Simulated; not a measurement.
# SiOH4, PBE0: a self-consistent calculation at fixed positions

Program: an electronic-structure code (development build), plane waves with its own PAW datasets. The system is an isolated atom, molecule or cluster in a periodic box.

## Input

Lengths are in Å, energies in eV and positions fractional. Keys for the starting density, mixing and convergence are left out.

```yaml
crystal:
  lattice:
    - [12.572369, 0.0, 0.0]
    - [0.0, 12.253181, 0.0]
    - [0.0, 0.0, 11.789405]
  atoms:
    - { symbol: Si, position: [0.489219782, 0.531456548, 0.477671316] }
    - { symbol: O, position: [0.539770746, 0.394264708, 0.45798515] }
    - { symbol: H, position: [0.545452742, 0.605735292, 0.409774446] }
    - { symbol: H, position: [0.384255099, 0.536782524, 0.451877277] }
    - { symbol: H, position: [0.516195824, 0.557817822, 0.590225554] }
    - { symbol: H, position: [0.615744901, 0.399836212, 0.417915874] }
kpoints:
  mp_grid: { grid: [1, 1, 1], shift: [0, 0, 0] }
magnetization:
  spin_polarized: false
scf:
  occupations: { method: fixed }
hamiltonian:
  pseudopotentials: { kind: paw }
  xc: pbe0
basis:
  ecutwfc: 420
```

## Result

- Free energy: -1267.1360 eV per cell, -211.1893 eV per atom (its zero depends on the PAW datasets)
- Valence electrons: 14
- k-points at the start of the run: 1
- Spin: not polarised

Electrons near each atom are the smooth valence density's integral over a sphere (radii in Å: Si 1.40, O 0.95, H 0.66). The spheres may overlap, only waves up to 11 Å⁻¹ are summed, and the values aren't ionic charges.

| Atom | Electrons |
|---|---|
| Si 1 | 4.48 |
| O 2 | 5.77 |
| H 3 | 0.79 |
| H 4 | 0.81 |
| H 5 | 0.78 |
| H 6 | 0.83 |

Long-wave Fourier components of the smooth valence density, as its integral over the cell times exp(-iG·r), in electrons:

| h k l | d, Å | Re | Im |
|---|---|---|---|
| 1 0 0 | 12.572 | -12.8 | 1.54 |
| 0 1 0 | 12.253 | -11.6 | -2.41 |
| 0 0 1 | 11.789 | -12.7 | -2.76 |
| 1 1 0 | 8.775 | 11.8 | 1.21 |
| 1 -1 0 | 8.775 | 9.44 | -3.31 |
| 1 0 1 | 8.600 | 12.2 | 1.09 |
| 1 0 -1 | 8.600 | 11.2 | -3.84 |
| 0 1 1 | 8.496 | 9.67 | 4.54 |
| 0 1 -1 | 8.496 | 11.5 | 0.20 |
| 1 1 1 | 7.039 | -10.3 | -3.55 |
| 1 1 -1 | 7.039 | -11.3 | 0.94 |
| 1 -1 1 | 7.039 | -9.71 | 1.58 |
| 1 -1 -1 | 7.039 | -7.39 | 4.75 |
| 2 0 0 | 6.286 | 9.92 | -2.96 |

This state isn't known to be the ground state.
